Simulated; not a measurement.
# Rh4Ba2P8, a composed functional: a self-consistent calculation at fixed positions

Program: an electronic-structure code (development build), plane waves with its own PAW datasets. The cell is a known structure type with other elements put in, at an estimated volume. It was generated, and needn't be a real material.

## Input

Lengths are in Å, energies in eV and positions fractional. Keys for the starting density, mixing and convergence are left out.

```yaml
crystal:
  lattice:
    - [-3.177352, 4.323024, 0.0]
    - [3.177352, 0.0, 10.649841]
    - [3.177352, 4.323024, 0.0]
  atoms:
    - { symbol: Rh, position: [0.28814, 0.57628, 0.96186] }
    - { symbol: Rh, position: [0.96186, 0.92372, 0.28814] }
    - { symbol: Rh, position: [0.71186, 0.42372, 0.03814] }
    - { symbol: Rh, position: [0.03814, 0.07628, 0.71186] }
    - { symbol: Ba, position: [0.125, 0.25, 0.125] }
    - { symbol: Ba, position: [0.875, 0.75, 0.875] }
    - { symbol: P, position: [0.11932, 0.59446, 0.39906] }
    - { symbol: P, position: [0.47514, 0.59446, 0.50648] }
    - { symbol: P, position: [0.50648, 0.90554, 0.47514] }
    - { symbol: P, position: [0.39906, 0.90554, 0.11932] }
    - { symbol: P, position: [0.88068, 0.40554, 0.60094] }
    - { symbol: P, position: [0.52486, 0.40554, 0.49352] }
    - { symbol: P, position: [0.49352, 0.09446, 0.52486] }
    - { symbol: P, position: [0.60094, 0.09446, 0.88068] }
kpoints:
  mp_grid: { grid: [4, 2, 4], shift: [0.0, 0.5, 0.0] }
magnetization:
  spin_polarized: false
scf:
  occupations: { method: fermi_dirac, width: 0.0231 }
  lower_state_search: "off"
hamiltonian:
  pseudopotentials: { kind: paw }
  xc: { exchange: b88, correlation: none }
basis:
  ecutwfc: 420
```

## Result

- Free energy: -43142.0179 eV per cell, -3081.5727 eV per atom (its zero depends on the PAW datasets)
- Energy extrapolated to zero smearing: -43142.0065 eV per cell
- Valence electrons: 128
- k-points at the start of the run: 10
- Spin: not polarised

Electrons near each atom are the smooth valence density's integral over a sphere (radii in Å: Rh 1.40, Ba 1.40, P 1.39). The spheres may overlap, only waves up to 11 Å⁻¹ are summed, and the values aren't ionic charges.

| Atom | Electrons |
|---|---|
| Rh 1 | 16.29 |
| Rh 2 | 16.29 |
| Rh 3 | 16.29 |
| Rh 4 | 16.29 |
| Ba 5 | 7.39 |
| Ba 6 | 7.39 |
| P 7 | 4.92 |
| P 8 | 4.92 |
| P 9 | 4.92 |
| P 10 | 4.92 |
| P 11 | 4.92 |
| P 12 | 4.92 |
| P 13 | 4.92 |
| P 14 | 4.92 |

Long-wave Fourier components of the smooth valence density, as its integral over the cell times exp(-iG·r), in electrons:

| h k l | d, Å | Re | Im |
|---|---|---|---|
| 0 2 0 | 5.325 | 30.7 | 0.00 |
| 0 0 1 | 4.979 | 15.8 | 0.00 |
| 0 1 1 | 4.979 | -15.8 | 0.00 |
| 1 0 0 | 4.979 | 15.8 | 0.00 |
| 1 -1 0 | 4.979 | 15.8 | 0.00 |
| 0 1 -1 | 4.153 | -26.7 | 0.00 |
| 0 2 1 | 4.153 | 26.7 | 0.00 |
| 1 1 0 | 4.153 | 26.7 | 0.00 |
| 1 -2 0 | 4.153 | 26.7 | 0.00 |
| 1 1 1 | 4.006 | 12.3 | 0.00 |
| 1 -1 1 | 4.006 | -12.3 | 0.00 |
| 0 2 -1 | 3.275 | -22.9 | 0.00 |
| 1 2 0 | 3.275 | -22.9 | 0.00 |
| 1 -3 0 | 3.275 | -22.9 | 0.00 |

This state isn't known to be the ground state.
